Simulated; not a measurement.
# Y2Nb2O8, PBE: a self-consistent calculation at fixed positions

Program: an electronic-structure code (development build), plane waves with its own PAW datasets. The cell is strained, with displaced atoms. It was generated, and needn't be a real material.

## Input

Lengths are in Å, energies in eV and positions fractional. Keys for the starting density, mixing and convergence are left out.

```yaml
crystal:
  lattice:
    - [-0.109769, 5.469353, 3.526745]
    - [3.662562, 0.012706, 3.553429]
    - [3.92693, 0.018454, -3.507055]
  atoms:
    - { symbol: "Y", position: [0.746141, 0.634246, 0.126009] }
    - { symbol: "Y", position: [0.242847, 0.387044, 0.86718] }
    - { symbol: Nb, position: [0.709007, 0.155637, 0.617742] }
    - { symbol: Nb, position: [0.286574, 0.854391, 0.383395] }
    - { symbol: O, position: [0.559975, 0.43921, 0.812287] }
    - { symbol: O, position: [0.553698, 0.001196, 0.285799] }
    - { symbol: O, position: [0.445029, 0.56975, 0.226773] }
    - { symbol: O, position: [0.421472, 0.00057, 0.700271] }
    - { symbol: O, position: [0.918383, 0.30003, 0.555003] }
    - { symbol: O, position: [0.940815, 0.776016, 0.871821] }
    - { symbol: O, position: [0.078047, 0.703604, 0.434661] }
    - { symbol: O, position: [0.091896, 0.190177, 0.147962] }
kpoints:
  mp_grid: { grid: [4, 4, 4], shift: [0.0, 0.5, 0.0] }
magnetization:
  spin_polarized: false
scf:
  occupations: { method: gaussian, width: 0.0706 }
  lower_state_search: "off"
hamiltonian:
  pseudopotentials: { kind: paw }
  xc: pbe
basis:
  ecutwfc: 420
```

## Result

- Free energy: -21358.7777 eV per cell, -1779.8981 eV per atom (its zero depends on the PAW datasets)
- Energy extrapolated to zero smearing: -21358.7777 eV per cell
- Valence electrons: 96
- k-points at the start of the run: 32
- Spin: not polarised

Electrons near each atom are the smooth valence density's integral over a sphere (radii in Å: Y 1.40, Nb 1.40, O 0.95). The spheres may overlap, only waves up to 11 Å⁻¹ are summed, and the values aren't ionic charges.

| Atom | Electrons |
|---|---|
| Y 1 | 8.99 |
| Y 2 | 8.99 |
| Nb 3 | 11.74 |
| Nb 4 | 12.64 |
| O 5 | 5.76 |
| O 6 | 5.74 |
| O 7 | 5.81 |
| O 8 | 5.78 |
| O 9 | 5.74 |
| O 10 | 5.73 |
| O 11 | 5.78 |
| O 12 | 5.86 |

Long-wave Fourier components of the smooth valence density, as the integral over the cell of the density times exp(-iG·r), in electrons:

| h k l | d, Å | Re | Im |
|---|---|---|---|
| 1 0 0 | 5.472 | -5.66 | -1.66 |
| 0 0 1 | 4.747 | -6.58 | -1.01 |
| 1 0 -1 | 4.722 | 7.09 | -0.05 |
| 1 1 0 | 4.623 | 2.13 | -1.05 |
| 0 1 0 | 4.607 | 0.64 | 1.02 |
| 0 1 1 | 3.793 | 1.46 | -0.59 |
| 1 1 -1 | 3.531 | 3.14 | 0.80 |
| 1 1 1 | 3.129 | -23.4 | 1.26 |
| 1 -1 -1 | 3.105 | 25.5 | 0.92 |
| 1 0 1 | 3.006 | -5.23 | 1.13 |
| 2 0 -1 | 2.987 | 5.30 | -1.34 |
| 2 1 0 | 2.971 | -6.82 | 2.12 |
| 0 1 -1 | 2.969 | -23.9 | 2.21 |
| 2 1 -1 | 2.965 | 22.0 | 0.39 |

This state isn't known to be the ground state.
